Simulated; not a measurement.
# Pd4Ba2Cd8, a composed functional: a self-consistent calculation at fixed positions

Program: an electronic-structure code (development build), plane waves with its own PAW datasets. The cell is a known structure type with other elements put in, at an estimated volume. It was generated, and needn't be a real material.

## Input

Lengths are in Å, energies in eV and positions fractional. Keys for the starting density, mixing and convergence are left out.

```yaml
crystal:
  lattice:
    - [8.255066, 0.0, 0.0]
    - [0.0, 8.255066, 0.0]
    - [0.0, 0.0, 4.400125]
  atoms:
    - { symbol: Pd, position: [0.27762, 0.27762, 0.0] }
    - { symbol: Pd, position: [0.22238, 0.77762, 0.5] }
    - { symbol: Pd, position: [0.72238, 0.72238, 0.0] }
    - { symbol: Pd, position: [0.77762, 0.22238, 0.5] }
    - { symbol: Ba, position: [0.0, 0.0, 0.0] }
    - { symbol: Ba, position: [0.5, 0.5, 0.5] }
    - { symbol: Cd, position: [0.84349, 0.4097, 0.0] }
    - { symbol: Cd, position: [0.0903, 0.34349, 0.5] }
    - { symbol: Cd, position: [0.15651, 0.5903, 0.0] }
    - { symbol: Cd, position: [0.9097, 0.65651, 0.5] }
    - { symbol: Cd, position: [0.34349, 0.0903, 0.5] }
    - { symbol: Cd, position: [0.5903, 0.15651, 0.0] }
    - { symbol: Cd, position: [0.65651, 0.9097, 0.5] }
    - { symbol: Cd, position: [0.4097, 0.84349, 0.0] }
kpoints:
  mp_grid: { grid: [2, 2, 4], shift: [0.0, 0.0, 0.0] }
magnetization:
  spin_polarized: false
scf:
  occupations: { method: fermi_dirac }
  lower_state_search: "off"
hamiltonian:
  pseudopotentials: { kind: paw }
  xc: { exchange: r2scan, correlation: pbe }
basis:
  ecutwfc: 500
```

## Result

- Free energy: -106018.0471 eV per cell, -7572.7177 eV per atom (its zero depends on the PAW datasets)
- Energy extrapolated to zero smearing: -106017.9496 eV per cell
- Valence electrons: 252
- k-points at the start of the run: 9
- Spin: not polarised

Electrons near each atom are the smooth valence density's integral over a sphere (radii in Å: Pd 1.40, Ba 1.40, Cd 1.40). The spheres may overlap, only waves up to 11 Å⁻¹ are summed, and the values aren't ionic charges.

| Atom | Electrons |
|---|---|
| Pd 1 | 17.40 |
| Pd 2 | 17.40 |
| Pd 3 | 17.40 |
| Pd 4 | 17.40 |
| Ba 5 | 7.40 |
| Ba 6 | 7.40 |
| Cd 7 | 18.86 |
| Cd 8 | 18.86 |
| Cd 9 | 18.86 |
| Cd 10 | 18.86 |
| Cd 11 | 18.86 |
| Cd 12 | 18.86 |
| Cd 13 | 18.86 |
| Cd 14 | 18.86 |

Long-wave Fourier components of the smooth valence density, as its integral over the cell times exp(-iG·r), in electrons:

| h k l | d, Å | Re | Im |
|---|---|---|---|
| 1 1 0 | 5.837 | -50.2 | 0.00 |
| 1 -1 0 | 5.837 | -50.2 | 0.00 |
| 0 2 0 | 4.128 | -40.6 | 0.00 |
| 2 0 0 | 4.128 | -40.6 | 0.00 |
| 0 1 1 | 3.883 | -17.5 | 0.00 |
| 0 1 -1 | 3.883 | -17.5 | 0.00 |
| 1 0 1 | 3.883 | -17.5 | 0.00 |
| 1 0 -1 | 3.883 | -17.5 | 0.00 |
| 1 2 0 | 3.692 | 2.39 | 0.00 |
| 1 -2 0 | 3.692 | -2.39 | 0.00 |
| 2 1 0 | 3.692 | 2.39 | 0.00 |
| 2 -1 0 | 3.692 | -2.39 | 0.00 |
| 1 1 1 | 3.514 | 2.24 | 0.00 |
| 1 1 -1 | 3.514 | 2.24 | 0.00 |

This state isn't known to be the ground state.
